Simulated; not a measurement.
# O2Fe2Cs2, r2SCAN: a self-consistent calculation at fixed positions

Program: an electronic-structure code (development build), plane waves with its own PAW datasets. The cell is a known structure type with other elements put in, then strained and with its atoms displaced. It was generated, and needn't be a real material.

## Input

Lengths are in Å, energies in eV and positions fractional. Keys for the starting density, mixing and convergence are left out.

```yaml
crystal:
  lattice:
    - [5.917539, 0.07641, 0.061139]
    - [2.892462, -4.793801, 0.098344]
    - [-0.052713, 0.067338, -5.058881]
  atoms:
    - { symbol: O, position: [0.871544, 0.246585, 0.760532] }
    - { symbol: O, position: [0.120527, 0.743587, 0.247263] }
    - { symbol: Fe, position: [0.004453, 0.993387, 0.992109] }
    - { symbol: Fe, position: [0.992654, 0.005493, 0.503951] }
    - { symbol: Cs, position: [0.325528, 0.344889, 0.744738] }
    - { symbol: Cs, position: [0.662094, 0.666566, 0.246676] }
kpoints:
  mp_grid: { grid: [4, 4, 4], shift: [0.0, 0.5, 0.0] }
magnetization:
  spin_polarized: false
scf:
  occupations: { method: cold, width: 0.1668 }
  lower_state_search: "off"
hamiltonian:
  pseudopotentials: { kind: paw }
  xc: r2scan
basis:
  ecutwfc: 500
```

## Result

- Free energy: -21478.1861 eV per cell, -3579.6977 eV per atom (its zero depends on the PAW datasets)
- Energy extrapolated to zero smearing: -21478.1913 eV per cell
- Valence electrons: 62
- k-points at the start of the run: 32
- Spin: not polarised

Electrons near each atom are the smooth valence density's integral over a sphere (radii in Å: O 0.95, Fe 1.40, Cs 1.40). The spheres may overlap, only waves up to 11 Å⁻¹ are summed, and the values aren't ionic charges.

| Atom | Electrons |
|---|---|
| O 1 | 5.80 |
| O 2 | 5.73 |
| Fe 3 | 16.63 |
| Fe 4 | 16.63 |
| Cs 5 | 6.71 |
| Cs 6 | 6.71 |

Long-wave Fourier components of the smooth valence density, as its integral over the cell times exp(-iG·r), in electrons:

| h k l | d, Å | Re | Im |
|---|---|---|---|
| 1 0 0 | 5.106 | 30.2 | 0.20 |
| 0 0 1 | 5.057 | 0.37 | 1.03 |
| 1 1 0 | 4.984 | 30.1 | 0.77 |
| 0 1 0 | 4.829 | 21.6 | 0.33 |
| 1 1 -1 | 3.608 | 0.54 | -1.64 |
| 1 0 -1 | 3.600 | 0.06 | -1.58 |
| 1 0 1 | 3.586 | 0.51 | 0.47 |
| 0 1 -1 | 3.542 | -16.4 | -0.13 |
| 1 1 1 | 3.494 | 0.29 | 0.97 |
| 0 1 1 | 3.445 | 16.0 | 1.88 |
| 2 1 0 | 2.958 | 37.1 | 1.44 |
| 1 -1 0 | 2.861 | 21.2 | 0.55 |
| 1 2 0 | 2.796 | 20.7 | -0.35 |
| 2 1 -1 | 2.577 | 0.11 | -1.50 |

This state isn't known to be the ground state.
